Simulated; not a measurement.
# Cd4Au4Eu4, a composed functional +U: a self-consistent calculation at fixed positions

Program: an electronic-structure code (development build), plane waves with its own PAW datasets. The cell is a known structure type with other elements put in, at an estimated volume. It was generated, and needn't be a real material.

## Input

Lengths are in Å, energies in eV and positions fractional. Keys for the starting density, mixing and convergence are left out.

```yaml
crystal:
  lattice:
    - [7.62173, 0.0, 0.0]
    - [0.0, 4.49395, 0.0]
    - [0.0, 0.0, 8.82543]
  symmetry: { detect: false, time_reversal: true }
  atoms:
    - { symbol: Cd, position: [0.14035, 0.25, 0.06277] }
    - { symbol: Cd, position: [0.35965, 0.75, 0.56277] }
    - { symbol: Cd, position: [0.64035, 0.25, 0.43723] }
    - { symbol: Cd, position: [0.85965, 0.75, 0.93723] }
    - { symbol: Au, position: [0.2651, 0.25, 0.37271] }
    - { symbol: Au, position: [0.2349, 0.75, 0.87271] }
    - { symbol: Au, position: [0.7651, 0.25, 0.12729] }
    - { symbol: Au, position: [0.7349, 0.75, 0.62729] }
    - { symbol: Eu, position: [0.033, 0.25, 0.68027] }
    - { symbol: Eu, position: [0.467, 0.75, 0.18027] }
    - { symbol: Eu, position: [0.533, 0.25, 0.81973] }
    - { symbol: Eu, position: [0.967, 0.75, 0.31973] }
kpoints:
  mp_grid: { grid: [3, 4, 2], shift: [0.0, 0.0, 0.5] }
magnetization:
  spin_polarized: false
scf:
  occupations: { method: gaussian, width: 0.0172 }
hamiltonian:
  pseudopotentials: { kind: paw }
  xc:
    exchange: { pbe: { weight: 1.0, kappa: 0.901, mu: 0.2099 } }
    correlation: pbesol
  hubbard:
    projectors: all-electron-ortho-atomic
    sites: [{ species: Cd, l: d, u_eff: 7.33 }]
basis:
  ecutwfc: 420
```

## Result

- Free energy: -120697.6865 eV per cell, -10058.1405 eV per atom (its zero depends on the PAW datasets)
- Energy extrapolated to zero smearing: -120697.6766 eV per cell
- Valence electrons: 224
- k-points at the start of the run: 12
- Spin: not polarised

Electrons near each atom are the smooth valence density's integral over a sphere (radii in Å: Cd 1.40, Au 1.40, Eu 1.40). The spheres may overlap, only waves up to 11 Å⁻¹ are summed, and the values aren't ionic charges.

| Atom | Electrons |
|---|---|
| Cd 1 | 18.80 |
| Cd 2 | 18.80 |
| Cd 3 | 18.80 |
| Cd 4 | 18.80 |
| Au 5 | 17.87 |
| Au 6 | 17.87 |
| Au 7 | 17.87 |
| Au 8 | 17.87 |
| Eu 9 | 14.70 |
| Eu 10 | 14.70 |
| Eu 11 | 14.70 |
| Eu 12 | 14.70 |

Eigenvalues of the Hubbard occupation matrices (for one spin):

- Cd 1 4d: 1.00 1.00 1.00 1.00 1.00
- Cd 2 4d: 1.00 1.00 1.00 1.00 1.00
- Cd 3 4d: 1.00 1.00 1.00 1.00 1.00
- Cd 4 4d: 1.00 1.00 1.00 1.00 1.00

Long-wave Fourier components of the smooth valence density, as its integral over the cell times exp(-iG·r), in electrons:

| h k l | d, Å | Re | Im |
|---|---|---|---|
| 1 0 1 | 5.768 | 22.6 | 0.00 |
| 1 0 -1 | 5.768 | 22.6 | 0.00 |
| 0 0 2 | 4.413 | 12.3 | 0.00 |
| 0 1 1 | 4.005 | -22.5 | 0.00 |
| 0 1 -1 | 4.005 | 22.5 | 0.00 |
| 1 0 2 | 3.819 | 14.6 | 0.00 |
| 1 0 -2 | 3.819 | -14.6 | 0.00 |
| 2 0 0 | 3.811 | -24.6 | 0.00 |
| 1 1 1 | 3.545 | -1.65 | 0.00 |
| 1 1 -1 | 3.545 | -1.65 | 0.00 |
| 1 -1 1 | 3.545 | 1.65 | 0.00 |
| 1 -1 -1 | 3.545 | 1.65 | 0.00 |
| 2 0 1 | 3.499 | 0.69 | 0.00 |
| 2 0 -1 | 3.499 | -0.69 | 0.00 |

This state isn't known to be the ground state.
